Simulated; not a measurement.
# Na4I4, PBE: a self-consistent calculation at fixed positions

Program: an electronic-structure code (development build), plane waves with its own PAW datasets. The cell is strained, with displaced atoms. It was generated, and needn't be a real material.

## Input

Lengths are in Å, energies in eV and positions fractional. Keys for the starting density, mixing and convergence are left out.

```yaml
crystal:
  lattice:
    - [7.019349, -0.146058, 0.002879]
    - [-0.146346, 7.024469, 0.137116]
    - [0.002079, 0.139085, 7.329134]
  atoms:
    - { symbol: Na, position: [0.249358, 0.25606, 0.254569] }
    - { symbol: Na, position: [0.744407, 0.753553, 0.243287] }
    - { symbol: Na, position: [0.259231, 0.740862, 0.749194] }
    - { symbol: Na, position: [0.749057, 0.243607, 0.743248] }
    - { symbol: I, position: [0.508208, 0.487429, 0.99232] }
    - { symbol: I, position: [0.487263, 0.995425, 0.490348] }
    - { symbol: I, position: [0.002922, 0.487738, 0.496943] }
    - { symbol: I, position: [0.007408, 0.009303, 0.004681] }
kpoints:
  mp_grid: { grid: [3, 3, 3], shift: [0.0, 0.0, 0.0] }
magnetization:
  spin_polarized: false
scf:
  occupations: { method: fermi_dirac, width: 0.0308 }
  lower_state_search: "off"
hamiltonian:
  pseudopotentials: { kind: paw }
  xc: pbe
basis:
  ecutwfc: 420
```

## Result

- Free energy: -36007.0930 eV per cell, -4500.8866 eV per atom (its zero depends on the PAW datasets)
- Energy extrapolated to zero smearing: -36007.0930 eV per cell
- Valence electrons: 104
- k-points at the start of the run: 14
- Spin: not polarised

Electrons near each atom are the smooth valence density's integral over a sphere (radii in Å: Na 1.40, I 1.40). The spheres may overlap, only waves up to 11 Å⁻¹ are summed, and the values aren't ionic charges.

| Atom | Electrons |
|---|---|
| Na 1 | 8.24 |
| Na 2 | 8.19 |
| Na 3 | 8.20 |
| Na 4 | 8.21 |
| I 5 | 15.15 |
| I 6 | 15.15 |
| I 7 | 15.14 |
| I 8 | 15.14 |

Long-wave Fourier components of the smooth valence density, as its integral over the cell times exp(-iG·r), in electrons:

| h k l | d, Å | Re | Im |
|---|---|---|---|
| 0 0 1 | 7.325 | -0.27 | -0.95 |
| 0 1 0 | 7.016 | -0.20 | -2.88 |
| 1 0 0 | 7.015 | -0.71 | -1.43 |
| 0 1 1 | 5.167 | 0.05 | -2.12 |
| 1 0 1 | 5.071 | -0.21 | 0.94 |
| 1 -1 0 | 5.067 | 0.00 | 0.89 |
| 1 0 -1 | 5.061 | 0.09 | 2.48 |
| 0 1 -1 | 4.972 | -0.01 | 1.27 |
| 1 1 0 | 4.861 | 0.02 | -2.87 |
| 1 -1 -1 | 4.220 | 52.1 | 26.1 |
| 1 -1 1 | 4.117 | 50.8 | -30.1 |
| 1 1 1 | 4.103 | 49.8 | 31.7 |
| 1 1 -1 | 3.999 | 49.7 | -29.2 |
| 0 0 2 | 3.663 | 18.7 | 1.41 |

This state isn't known to be the ground state.
